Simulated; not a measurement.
# SnSe2Bi2O2F2, a composed functional: a self-consistent calculation at fixed positions

Program: an electronic-structure code (development build), plane waves with its own PAW datasets. The cell is a stack of two films. It was generated, and needn't be a real material.

## Input

Lengths are in Å, energies in eV and positions fractional. Keys for the starting density, mixing and convergence are left out.

```yaml
crystal:
  lattice:
    - [3.67403, -0.046978, 0.037941]
    - [0.076807, -5.994244, 0.082254]
    - [0.073407, -0.097338, 7.293035]
  atoms:
    - { symbol: Sn, position: [0.953309, 0.30303, 0.222607] }
    - { symbol: Se, position: [0.447894, 0.559986, 0.070475] }
    - { symbol: Se, position: [0.447127, 0.046306, 0.378992] }
    - { symbol: Bi, position: [0.727772, 0.803709, 0.60973] }
    - { symbol: Bi, position: [0.225566, 0.378433, 0.861401] }
    - { symbol: O, position: [0.742142, 0.597761, 0.863571] }
    - { symbol: O, position: [0.241506, 0.587958, 0.605767] }
    - { symbol: F, position: [0.735742, 0.232516, 0.604364] }
    - { symbol: F, position: [0.228167, 0.944953, 0.86813] }
kpoints:
  mp_grid: { grid: [5, 3, 3], shift: [0.5, 0.5, 0.0] }
magnetization:
  spin_polarized: false
scf:
  occupations: { method: fermi_dirac }
  lower_state_search: "off"
hamiltonian:
  pseudopotentials: { kind: paw }
  xc:
    exchange: { pbe: { weight: 1.0, kappa: 0.768, mu: 0.1128 } }
    correlation: { pbe: { weight: 1.0, beta: 0.0864 } }
basis:
  ecutwfc: 420
```

## Result

- Free energy: -43822.7666 eV per cell, -4869.1963 eV per atom (its zero depends on the PAW datasets)
- Energy extrapolated to zero smearing: -43822.7440 eV per cell
- Valence electrons: 102
- k-points at the start of the run: 23
- Spin: not polarised

Electrons near each atom are the smooth valence density's integral over a sphere (radii in Å: Sn 1.40, Se 1.40, Bi 1.40, O 0.95, F 0.96). The spheres may overlap, only waves up to 11 Å⁻¹ are summed, and the values aren't ionic charges.

| Atom | Electrons |
|---|---|
| Sn 1 | 12.35 |
| Se 2 | 16.03 |
| Se 3 | 15.22 |
| Bi 4 | 12.84 |
| Bi 5 | 13.32 |
| O 6 | 5.76 |
| O 7 | 5.60 |
| F 8 | 6.63 |
| F 9 | 6.61 |

Long-wave Fourier components of the smooth valence density, as its integral over the cell times exp(-iG·r), in electrons:

| h k l | d, Å | Re | Im |
|---|---|---|---|
| 0 0 1 | 7.290 | 1.55 | 6.53 |
| 0 1 0 | 5.991 | -10.5 | -5.15 |
| 0 1 1 | 4.690 | -37.9 | -6.19 |
| 0 1 -1 | 4.569 | -11.5 | 3.99 |
| 1 0 0 | 3.673 | -13.5 | -5.47 |
| 0 0 2 | 3.645 | 1.16 | -0.26 |
| 1 0 1 | 3.306 | 1.41 | -9.36 |
| 1 0 -1 | 3.254 | 2.41 | -18.3 |
| 1 1 0 | 3.167 | -7.17 | -6.39 |
| 0 1 2 | 3.151 | 6.65 | 27.1 |
| 1 -1 0 | 3.097 | -0.09 | 12.7 |
| 0 1 -2 | 3.078 | -11.8 | -5.21 |
| 0 2 0 | 2.996 | 7.27 | -1.23 |
| 1 1 1 | 2.938 | 3.95 | -10.8 |

This state isn't known to be the ground state.
